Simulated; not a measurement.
# Co2C2O6, a composed functional: a self-consistent calculation at fixed positions

Program: an electronic-structure code (development build), plane waves with its own PAW datasets. The cell matches entry 9000101 of the Crystallography Open Database, at 0.999 times its volume per atom.

## Input

Lengths are in Å, energies in eV and positions fractional. Keys for the starting density, mixing and convergence are left out.

```yaml
crystal:
  lattice:
    - [2.3280034, 1.34407575, 4.98375946]
    - [-2.3280034, 1.34407575, 4.98375946]
    - [0.0, -2.68815149, 4.98375946]
  atoms:
    - { symbol: Co, position: [0.0, 0.0, 0.0], spin: 3.0 }
    - { symbol: Co, position: [0.5, 0.5, 0.5], spin: 3.0 }
    - { symbol: C, position: [0.25, 0.25, 0.25], spin: 0.0 }
    - { symbol: C, position: [0.75, 0.75, 0.75], spin: 0.0 }
    - { symbol: O, position: [0.5261, 0.9739, 0.25], spin: 0.0 }
    - { symbol: O, position: [0.25, 0.5261, 0.9739], spin: 0.0 }
    - { symbol: O, position: [0.9739, 0.25, 0.5261], spin: 0.0 }
    - { symbol: O, position: [0.4739, 0.0261, 0.75], spin: 0.0 }
    - { symbol: O, position: [0.75, 0.4739, 0.0261], spin: 0.0 }
    - { symbol: O, position: [0.0261, 0.75, 0.4739], spin: 0.0 }
kpoints:
  mp_grid: { grid: [5, 5, 5], shift: [0.0, 0.0, 0.0] }
magnetization:
  spin_polarized: true
scf:
  occupations: { method: tetrahedron }
hamiltonian:
  pseudopotentials: { kind: paw }
  xc:
    exchange: { pbe: { weight: 1.0, kappa: 1.107, mu: 0.2098 } }
    correlation: { pbe: 1.0 }
total_charge: -1
basis:
  ecutwfc: 420
```

## Result

- Free energy: -14143.8657 eV per cell, -1414.3866 eV per atom (its zero depends on the PAW datasets)
- Valence electrons: 79
- k-points at the start of the run: 19
- Spin: collinear
- Total spin moment of the cell: about 5.0 μB

Electrons near each atom are the smooth valence density's integral over a sphere (radii in Å: Co 1.39, C 1.06, O 0.95). The spheres may overlap, only waves up to 11 Å⁻¹ are summed, and the values aren't ionic charges. The spin moments are the program's own, from other spheres that don't overlap.

| Atom | Electrons | Spin moment, μB |
|---|---|---|
| Co 1 | 16.62 | 2.16 |
| Co 2 | 16.62 | 2.16 |
| C 3 | 6.01 | 0.01 |
| C 4 | 6.01 | 0.01 |
| O 5 | 6.02 | 0.05 |
| O 6 | 6.02 | 0.05 |
| O 7 | 6.02 | 0.05 |
| O 8 | 6.02 | 0.05 |
| O 9 | 6.02 | 0.05 |
| O 10 | 6.02 | 0.05 |

Long-wave Fourier components of the smooth valence density, as its integral over the cell times exp(-iG·r), in electrons:

| h k l | d, Å | Re | Im |
|---|---|---|---|
| 1 0 1 | 3.549 | 15.7 | 0.00 |
| 0 1 1 | 3.549 | 15.7 | 0.00 |
| 1 1 0 | 3.549 | 15.7 | 0.00 |
| 1 1 2 | 2.741 | 33.3 | 0.00 |
| 2 1 1 | 2.741 | 33.3 | 0.00 |
| 1 2 1 | 2.741 | 33.3 | 0.00 |
| 2 2 2 | 2.492 | -3.80 | 0.00 |
| 1 -1 0 | 2.328 | 15.2 | 0.00 |
| 0 1 -1 | 2.328 | 15.2 | 0.00 |
| 1 0 -1 | 2.328 | 15.2 | 0.00 |
| 0 1 2 | 2.109 | -14.9 | 0.00 |
| 1 0 2 | 2.109 | 14.9 | 0.00 |
| 0 2 1 | 2.109 | 14.9 | 0.00 |
| 2 0 1 | 2.109 | -14.9 | 0.00 |

This state isn't known to be the ground state.
